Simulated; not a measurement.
# Ba2S6Ta2, a composed functional: a self-consistent calculation at fixed positions

Program: an electronic-structure code (development build), plane waves with its own PAW datasets. The cell is a slab in vacuum. It was generated, and needn't be a real material.

## Input

Lengths are in Å, energies in eV and positions fractional. Keys for the starting density, mixing and convergence are left out.

```yaml
crystal:
  lattice:
    - [5.873131, 0.0, 0.0]
    - [-0.023543, -12.158953, 0.0]
    - [0.0, 0.0, 19.10980136]
  atoms:
    - { symbol: Ba, position: [0.740513, 0.562101, 0.45879248] }
    - { symbol: Ba, position: [0.212681, 0.199398, 0.4500358] }
    - { symbol: S, position: [0.250829, 0.95214, 0.55520208] }
    - { symbol: S, position: [0.745676, 0.048374, 0.44479793] }
    - { symbol: S, position: [0.258169, 0.460124, 0.53555467] }
    - { symbol: S, position: [0.716858, 0.29218, 0.54103846] }
    - { symbol: S, position: [0.288412, 0.70182, 0.44699651] }
    - { symbol: S, position: [0.750874, 0.787065, 0.54761192] }
    - { symbol: Ta, position: [0.037767, 0.881917, 0.46934738] }
    - { symbol: Ta, position: [0.492655, 0.887508, 0.46264865] }
kpoints:
  mp_grid: { grid: [3, 2, 1], shift: [0.0, 0.5, 0.0] }
magnetization:
  spin_polarized: false
scf:
  occupations: { method: fermi_dirac }
  lower_state_search: "off"
hamiltonian:
  pseudopotentials: { kind: paw }
  xc: { exchange: { pbe: 0.64, rpw86: 0.36 }, correlation: pbe }
efield:
  axis: 3
  dipole_correction: true
basis:
  ecutwfc: 420
```

## Result

- Free energy: -37303.9765 eV per cell, -3730.3977 eV per atom (its zero depends on the PAW datasets)
- Energy extrapolated to zero smearing: -37303.8030 eV per cell
- Valence electrons: 82
- k-points at the start of the run: 3
- Spin: not polarised

Electrons near each atom are the smooth valence density's integral over a sphere (radii in Å: Ba 1.40, S 1.32, Ta 1.40). The spheres may overlap, only waves up to 11 Å⁻¹ are summed, and the values aren't ionic charges.

| Atom | Electrons |
|---|---|
| Ba 1 | 7.28 |
| Ba 2 | 7.26 |
| S 3 | 5.46 |
| S 4 | 5.27 |
| S 5 | 4.95 |
| S 6 | 4.94 |
| S 7 | 5.22 |
| S 8 | 5.26 |
| Ta 9 | 11.21 |
| Ta 10 | 11.16 |

Long-wave Fourier components of the smooth valence density, as its integral over the cell times exp(-iG·r), in electrons:

| h k l | d, Å | Re | Im |
|---|---|---|---|
| 0 0 1 | 19.110 | -77.1 | -7.90 |
| 0 1 0 | 12.159 | 16.3 | 15.2 |
| 0 1 1 | 10.258 | -12.7 | -18.0 |
| 0 1 -1 | 10.258 | -17.9 | -11.0 |
| 0 0 2 | 9.555 | 63.9 | 14.2 |
| 0 1 2 | 7.513 | 7.74 | 19.0 |
| 0 1 -2 | 7.513 | 17.4 | 6.19 |
| 0 0 3 | 6.370 | -45.9 | -17.9 |
| 0 2 0 | 6.080 | 1.68 | 16.2 |
| 1 0 0 | 5.873 | -1.75 | -2.78 |
| 0 2 1 | 5.793 | -4.40 | -16.1 |
| 0 2 -1 | 5.793 | 1.11 | -15.5 |
| 0 1 3 | 5.643 | -2.36 | -18.3 |
| 0 1 -3 | 5.643 | -15.4 | -1.56 |

This state isn't known to be the ground state.
